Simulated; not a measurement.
# Ca2Al2F8O4, PBEsol: a self-consistent calculation at fixed positions

Program: an electronic-structure code (development build), plane waves with its own PAW datasets. The cell is strained, with displaced atoms. It was generated, and needn't be a real material.

## Input

Lengths are in Å, energies in eV and positions fractional. Keys for the starting density, mixing and convergence are left out.

```yaml
crystal:
  lattice:
    - [4.956106, -0.041421, 0.023702]
    - [-2.398222, 6.483563, -0.102508]
    - [-0.546885, -1.757661, 6.899294]
  atoms:
    - { symbol: Ca, position: [0.337597, 0.372023, 0.220892] }
    - { symbol: Ca, position: [0.651022, 0.623635, 0.793883] }
    - { symbol: Al, position: [0.993403, 0.831903, 0.326572] }
    - { symbol: Al, position: [0.032715, 0.173231, 0.665944] }
    - { symbol: F, position: [0.210586, 0.669357, 0.29921] }
    - { symbol: F, position: [0.765459, 0.346024, 0.717684] }
    - { symbol: F, position: [0.187612, 0.998892, 0.198727] }
    - { symbol: F, position: [0.839224, 0.983733, 0.795642] }
    - { symbol: F, position: [0.740653, 0.665448, 0.118874] }
    - { symbol: F, position: [0.272061, 0.326699, 0.872854] }
    - { symbol: F, position: [0.208744, 0.361875, 0.52887] }
    - { symbol: F, position: [0.753025, 0.617236, 0.460252] }
    - { symbol: O, position: [0.818114, 0.250991, 0.149811] }
    - { symbol: O, position: [0.221738, 0.747717, 0.850128] }
    - { symbol: O, position: [0.241518, 0.991286, 0.603652] }
    - { symbol: O, position: [0.74963, 0.000499, 0.425993] }
kpoints:
  mp_grid: { grid: [4, 3, 3], shift: [0.5, 0.0, 0.0] }
magnetization:
  spin_polarized: false
scf:
  occupations: { method: fermi_dirac }
  lower_state_search: "off"
hamiltonian:
  pseudopotentials: { kind: paw }
  xc: pbesol
basis:
  ecutwfc: 420
```

## Result

- Free energy: -13285.3914 eV per cell, -830.3370 eV per atom (its zero depends on the PAW datasets)
- Energy extrapolated to zero smearing: -13285.0773 eV per cell
- Valence electrons: 106
- k-points at the start of the run: 18
- Spin: not polarised

Electrons near each atom are the smooth valence density's integral over a sphere (radii in Å: Ca 1.40, Al 1.40, F 0.96, O 0.95). The spheres may overlap, only waves up to 11 Å⁻¹ are summed, and the values aren't ionic charges.

| Atom | Electrons |
|---|---|
| Ca 1 | 8.42 |
| Ca 2 | 8.49 |
| Al 3 | 4.20 |
| Al 4 | 4.26 |
| F 5 | 6.69 |
| F 6 | 6.64 |
| F 7 | 6.74 |
| F 8 | 6.68 |
| F 9 | 6.77 |
| F 10 | 6.78 |
| F 11 | 6.73 |
| F 12 | 6.67 |
| O 13 | 5.15 |
| O 14 | 5.13 |
| O 15 | 5.36 |
| O 16 | 5.36 |

Long-wave Fourier components of the smooth valence density, as its integral over the cell times exp(-iG·r), in electrons:

| h k l | d, Å | Re | Im |
|---|---|---|---|
| 0 0 1 | 6.876 | -3.92 | 0.72 |
| 0 1 0 | 6.240 | -8.21 | 0.42 |
| 0 1 -1 | 5.371 | -5.32 | -0.06 |
| 1 -1 0 | 4.620 | 20.0 | -1.19 |
| 1 0 0 | 4.573 | 6.23 | -0.90 |
| 1 0 -1 | 4.128 | 6.31 | 1.48 |
| 0 1 1 | 4.117 | 0.95 | 1.14 |
| 1 -1 1 | 3.889 | 0.21 | 0.39 |
| 1 -1 -1 | 3.783 | 4.47 | -2.83 |
| 1 0 1 | 3.552 | -10.6 | -0.97 |
| 0 0 2 | 3.438 | -19.4 | 1.70 |
| 0 1 -2 | 3.411 | 11.6 | 2.77 |
| 1 -2 0 | 3.207 | -18.1 | 1.62 |
| 1 1 -1 | 3.181 | -0.82 | -2.24 |

This state isn't known to be the ground state.
